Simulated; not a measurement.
# N2Nb2Cr2, a composed functional: a self-consistent calculation at fixed positions

Program: an electronic-structure code (development build), plane waves with its own PAW datasets. The cell is strained, with displaced atoms. It was generated, and needn't be a real material.

## Input

Lengths are in Å, energies in eV and positions fractional. Keys for the starting density, mixing and convergence are left out.

```yaml
crystal:
  lattice:
    - [3.090139, -0.069933, 0.105022]
    - [-0.069933, 2.958349, 0.069706]
    - [0.255587, 0.169639, 7.506727]
  atoms:
    - { symbol: "N", position: [0.01142, 0.50522, 0.35247] }
    - { symbol: "N", position: [0.473123, 0.964805, 0.650682] }
    - { symbol: Nb, position: [0.992212, 0.513267, 0.676202] }
    - { symbol: Nb, position: [0.526606, 0.991699, 0.32133] }
    - { symbol: Cr, position: [0.107297, 0.49534, 0.057224] }
    - { symbol: Cr, position: [0.533065, 0.019334, 0.89561] }
kpoints:
  mp_grid: { grid: [4, 4, 2], shift: [0, 0, 0] }
magnetization:
  spin_polarized: false
scf:
  occupations: { method: cold, width: 0.1753 }
hamiltonian:
  pseudopotentials: { kind: paw }
  xc: { exchange: pbesol, correlation: pbesol, exx: { coeff: 0.174 } }
basis:
  ecutwfc: 420
```

## Result

The hybrid ran on the mesh above. Its free energy and density were then corrected to a 6×6×3 mesh, by adding the change that a PBEsol run showed between the two meshes.

- Free energy: -16485.8020 eV per cell, -2747.6337 eV per atom (its zero depends on the PAW datasets)
- Valence electrons: 64
- k-points at the start of the run: 20
- Spin: not polarised

Electrons near each atom are the smooth valence density's integral over a sphere (radii in Å: N 1.02, Nb 1.40, Cr 1.40). The spheres may overlap, only waves up to 11 Å⁻¹ are summed, and the values aren't ionic charges.

| Atom | Electrons |
|---|---|
| N 1 | 5.06 |
| N 2 | 5.21 |
| Nb 3 | 11.92 |
| Nb 4 | 11.61 |
| Cr 5 | 13.81 |
| Cr 6 | 14.36 |

Long-wave Fourier components of the smooth valence density, as the integral over the cell of the density times exp(-iG·r), in electrons:

| h k l | d, Å | Re | Im |
|---|---|---|---|
| 0 0 1 | 7.487 | 6.89 | 3.36 |
| 0 0 2 | 3.744 | -1.76 | 3.18 |
| 1 0 0 | 3.082 | -1.75 | -3.33 |
| 0 1 0 | 2.954 | -0.14 | 0.34 |
| 1 0 1 | 2.922 | -2.88 | -5.64 |
| 0 1 1 | 2.794 | -1.22 | 0.47 |
| 1 0 -1 | 2.783 | 1.52 | -2.13 |
| 0 1 -1 | 2.703 | -1.00 | -4.44 |
| 0 0 3 | 2.496 | 16.5 | 0.41 |
| 1 0 2 | 2.465 | -2.79 | -18.5 |
| 0 1 2 | 2.375 | -2.68 | 14.2 |
| 1 0 -2 | 2.302 | 7.99 | 9.82 |
| 0 1 -2 | 2.266 | -5.21 | -15.4 |
| 1 -1 0 | 2.186 | -26.0 | 5.83 |

This state isn't known to be the ground state. Spin polarisation was switched off, and a magnetic state may lie much lower.
